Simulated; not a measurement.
# Ba2CaIO6, PBE: a self-consistent calculation at fixed positions

Program: an electronic-structure code (development build), plane waves with its own PAW datasets. The cell is a crystal's, with a point defect. It was generated, and needn't be a real material.

## Input

Lengths are in Å, energies in eV and positions fractional. Keys for the starting density, mixing and convergence are left out.

```yaml
crystal:
  lattice:
    - [-0.002279, 4.374129, 4.391743]
    - [4.374064, 0.020881, 4.368583]
    - [4.399527, 4.376432, -0.004582]
  atoms:
    - { symbol: Ba, position: [0.257656, 0.273088, 0.207025] }
    - { symbol: Ba, position: [0.751385, 0.764928, 0.758551] }
    - { symbol: Ca, position: [0.009328, 0.995098, 0.006661] }
    - { symbol: I, position: [0.50815, 0.516529, 0.495437] }
    - { symbol: O, position: [0.722479, 0.270146, 0.282193] }
    - { symbol: O, position: [0.279885, 0.721485, 0.259082] }
    - { symbol: O, position: [0.250568, 0.74587, 0.730109] }
    - { symbol: O, position: [0.725062, 0.277803, 0.730207] }
    - { symbol: O, position: [0.240398, 0.287594, 0.748611] }
    - { symbol: O, position: [0.726087, 0.720281, 0.29544] }
kpoints:
  mp_grid: { grid: [4, 4, 4], shift: [0.0, 0.5, 0.0] }
magnetization:
  spin_polarized: false
scf:
  occupations: { method: fermi_dirac }
  lower_state_search: "off"
hamiltonian:
  pseudopotentials: { kind: paw }
  xc: pbe
basis:
  ecutwfc: 420
```

## Result

- Free energy: -24637.7640 eV per cell, -2463.7764 eV per atom (its zero depends on the PAW datasets)
- Energy extrapolated to zero smearing: -24637.7106 eV per cell
- Valence electrons: 83
- k-points at the start of the run: 32
- Spin: not polarised

Electrons near each atom are the smooth valence density's integral over a sphere (radii in Å: Ba 1.40, Ca 1.40, I 1.40, O 0.95). The spheres may overlap, only waves up to 11 Å⁻¹ are summed, and the values aren't ionic charges.

| Atom | Electrons |
|---|---|
| Ba 1 | 7.32 |
| Ba 2 | 7.30 |
| Ca 3 | 8.60 |
| I 4 | 15.77 |
| O 5 | 5.64 |
| O 6 | 5.65 |
| O 7 | 5.64 |
| O 8 | 5.66 |
| O 9 | 5.59 |
| O 10 | 5.75 |

Long-wave Fourier components of the smooth valence density, as its integral over the cell times exp(-iG·r), in electrons:

| h k l | d, Å | Re | Im |
|---|---|---|---|
| 0 0 1 | 5.068 | -8.01 | -0.12 |
| 1 0 0 | 5.064 | -9.27 | 0.00 |
| 1 1 1 | 5.061 | -10.9 | 1.14 |
| 0 1 0 | 5.029 | -11.0 | 1.64 |
| 0 1 1 | 4.388 | 19.3 | -1.32 |
| 1 1 0 | 4.382 | 19.5 | -1.06 |
| 1 0 1 | 4.365 | 19.5 | -1.95 |
| 1 0 -1 | 3.111 | 14.4 | -5.65 |
| 1 1 2 | 3.103 | 13.9 | -3.09 |
| 2 1 1 | 3.099 | 13.9 | -2.74 |
| 1 2 1 | 3.091 | 14.1 | -2.22 |
| 1 -1 0 | 3.086 | 14.2 | 0.78 |
| 0 1 -1 | 3.086 | 14.2 | -3.30 |
| 0 1 2 | 2.652 | -2.76 | -0.24 |

This state isn't known to be the ground state.
